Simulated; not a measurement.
# B8Mo2Tm2, PBE: a self-consistent calculation at fixed positions

Program: an electronic-structure code (development build), plane waves with its own PAW datasets. The cell is a known structure type with other elements put in, then strained and with its atoms displaced. It was generated, and needn't be a real material.

## Input

Lengths are in Å, energies in eV and positions fractional. Keys for the starting density, mixing and convergence are left out.

```yaml
crystal:
  lattice:
    - [3.437865, 4.593454, -0.048324]
    - [3.738559, -4.826369, -0.071141]
    - [0.06022, -0.008909, -3.584399]
  atoms:
    - { symbol: B, position: [0.378832, 0.379892, 0.487385] }
    - { symbol: B, position: [0.625713, 0.615218, 0.500578] }
    - { symbol: Mo, position: [0.167851, 0.175747, 0.994396] }
    - { symbol: Mo, position: [0.825876, 0.834103, 0.992793] }
    - { symbol: B, position: [0.09792, 0.907443, 0.508375] }
    - { symbol: B, position: [0.907092, 0.093629, 0.491279] }
    - { symbol: B, position: [0.39197, 0.081117, 0.49541] }
    - { symbol: B, position: [0.607256, 0.914098, 0.505744] }
    - { symbol: B, position: [0.079475, 0.387309, 0.509221] }
    - { symbol: B, position: [0.914602, 0.61427, 0.499905] }
    - { symbol: Tm, position: [0.307669, 0.6977, 0.007731] }
    - { symbol: Tm, position: [0.701779, 0.29778, 0.000623] }
kpoints:
  mp_grid: { grid: [3, 3, 5], shift: [0.0, 0.0, 0.0] }
magnetization:
  spin_polarized: false
scf:
  occupations: { method: gaussian, width: 0.0677 }
  lower_state_search: "off"
hamiltonian:
  pseudopotentials: { kind: paw }
  xc: pbe
basis:
  ecutwfc: 420
```

## Result

- Free energy: -36987.2654 eV per cell, -3082.2721 eV per atom (its zero depends on the PAW datasets)
- Energy extrapolated to zero smearing: -36987.2376 eV per cell
- Valence electrons: 98
- k-points at the start of the run: 23
- Spin: not polarised

Electrons near each atom are the smooth valence density's integral over a sphere (radii in Å: B 1.15, Mo 1.40, Tm 1.40). The spheres may overlap, only waves up to 11 Å⁻¹ are summed, and the values aren't ionic charges.

| Atom | Electrons |
|---|---|
| B 1 | 3.34 |
| B 2 | 3.39 |
| Mo 3 | 13.24 |
| Mo 4 | 13.25 |
| B 5 | 3.42 |
| B 6 | 3.46 |
| B 7 | 3.24 |
| B 8 | 3.25 |
| B 9 | 3.25 |
| B 10 | 3.28 |
| Tm 11 | 21.14 |
| Tm 12 | 21.14 |

Long-wave Fourier components of the smooth valence density, as the integral over the cell of the density times exp(-iG·r), in electrons:

| h k l | d, Å | Re | Im |
|---|---|---|---|
| 0 1 0 | 5.883 | -0.38 | -0.52 |
| 1 0 0 | 5.530 | -1.20 | 0.67 |
| 1 -1 0 | 4.702 | -6.14 | 2.29 |
| 0 0 1 | 3.583 | 38.6 | -0.20 |
| 1 1 0 | 3.581 | 21.5 | -0.62 |
| 0 1 1 | 3.101 | -2.40 | 0.20 |
| 1 0 1 | 3.040 | -4.19 | 1.17 |
| 0 1 -1 | 3.021 | -3.33 | -1.01 |
| 1 0 -1 | 2.975 | -2.70 | -0.31 |
| 1 -2 0 | 2.942 | 29.4 | -0.83 |
| 0 2 0 | 2.942 | -30.2 | -0.17 |
| 1 -1 -1 | 2.854 | -12.0 | 0.84 |
| 1 -1 1 | 2.845 | -11.2 | 3.01 |
| 2 -1 0 | 2.807 | 29.2 | -1.24 |

This state isn't known to be the ground state. Spin polarisation was switched off, and a magnetic state may lie much lower.
